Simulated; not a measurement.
# CoF3K, a composed functional: a self-consistent calculation at fixed positions

Program: an electronic-structure code (development build), plane waves with its own PAW datasets. The cell is a known structure type with other elements put in, at an estimated volume. It was generated, and needn't be a real material.

## Input

Lengths are in Å, energies in eV and positions fractional. Keys for the starting density, mixing and convergence are left out.

```yaml
crystal:
  lattice:
    - [4.046313, 0.0, 0.0]
    - [0.0, 4.046313, 0.0]
    - [0.0, 0.0, 4.046313]
  atoms:
    - { symbol: Co, position: [0.5, 0.5, 0.5], spin: 3.0 }
    - { symbol: F, position: [0.5, 0.5, 0.0] }
    - { symbol: F, position: [0.0, 0.5, 0.5] }
    - { symbol: F, position: [0.5, 0.0, 0.5] }
    - { symbol: K, position: [0.0, 0.0, 0.0] }
kpoints:
  mp_grid: { grid: [3, 3, 3], shift: [0, 0, 0] }
magnetization:
  spin_polarized: true
scf:
  occupations: { method: fermi_dirac }
hamiltonian:
  pseudopotentials: { kind: paw }
  xc: { preset: r2scan0, exx: 0.264 }
basis:
  ecutwfc: 500
```

## Result

The hybrid ran on the mesh above. Its free energy and density were then corrected to a 5×5×5 mesh, by adding the change that an r2SCAN run showed between the two meshes.

- Free energy: -9105.1109 eV per cell, -1821.0222 eV per atom (its zero depends on the PAW datasets)
- Valence electrons: 47
- Spin: collinear
- Total spin moment of the cell: about 3.0 μB

Electrons near each atom are the smooth valence density's integral over a sphere (radii in Å: Co 1.39, F 0.96, K 1.40). The spheres may overlap, only waves up to 11 Å⁻¹ are summed, and the values aren't ionic charges. The spin moments are the program's own, from other spheres that don't overlap.

| Atom | Electrons | Spin moment, μB |
|---|---|---|
| Co 1 | 16.48 | 2.69 |
| F 2 | 6.80 | 0.05 |
| F 3 | 6.80 | 0.05 |
| F 4 | 6.80 | 0.05 |
| K 5 | 7.85 | 0.00 |

Long-wave Fourier components of the smooth valence density, as its integral over the cell times exp(-iG·r), in electrons:

| h k l | d, Å | Re | Im |
|---|---|---|---|
| 0 0 1 | 4.046 | -13.9 | 0.00 |
| 0 1 0 | 4.046 | -13.9 | 0.00 |
| 1 0 0 | 4.046 | -13.9 | 0.00 |
| 0 1 1 | 2.861 | 11.6 | 0.00 |
| 0 1 -1 | 2.861 | 11.5 | 0.00 |
| 1 0 1 | 2.861 | 11.5 | 0.00 |
| 1 0 -1 | 2.861 | 11.6 | 0.00 |
| 1 1 0 | 2.861 | 11.5 | 0.00 |
| 1 -1 0 | 2.861 | 11.6 | 0.00 |
| 1 1 1 | 2.336 | 7.04 | 0.00 |
| 1 1 -1 | 2.336 | 7.04 | 0.00 |
| 1 -1 1 | 2.336 | 7.04 | 0.00 |
| 1 -1 -1 | 2.336 | 7.00 | 0.00 |
| 0 0 2 | 2.023 | 25.0 | 0.00 |

This state isn't known to be the ground state. A hybrid can settle in a wrong state on a partly filled d or f shell, so these values are doubtful.
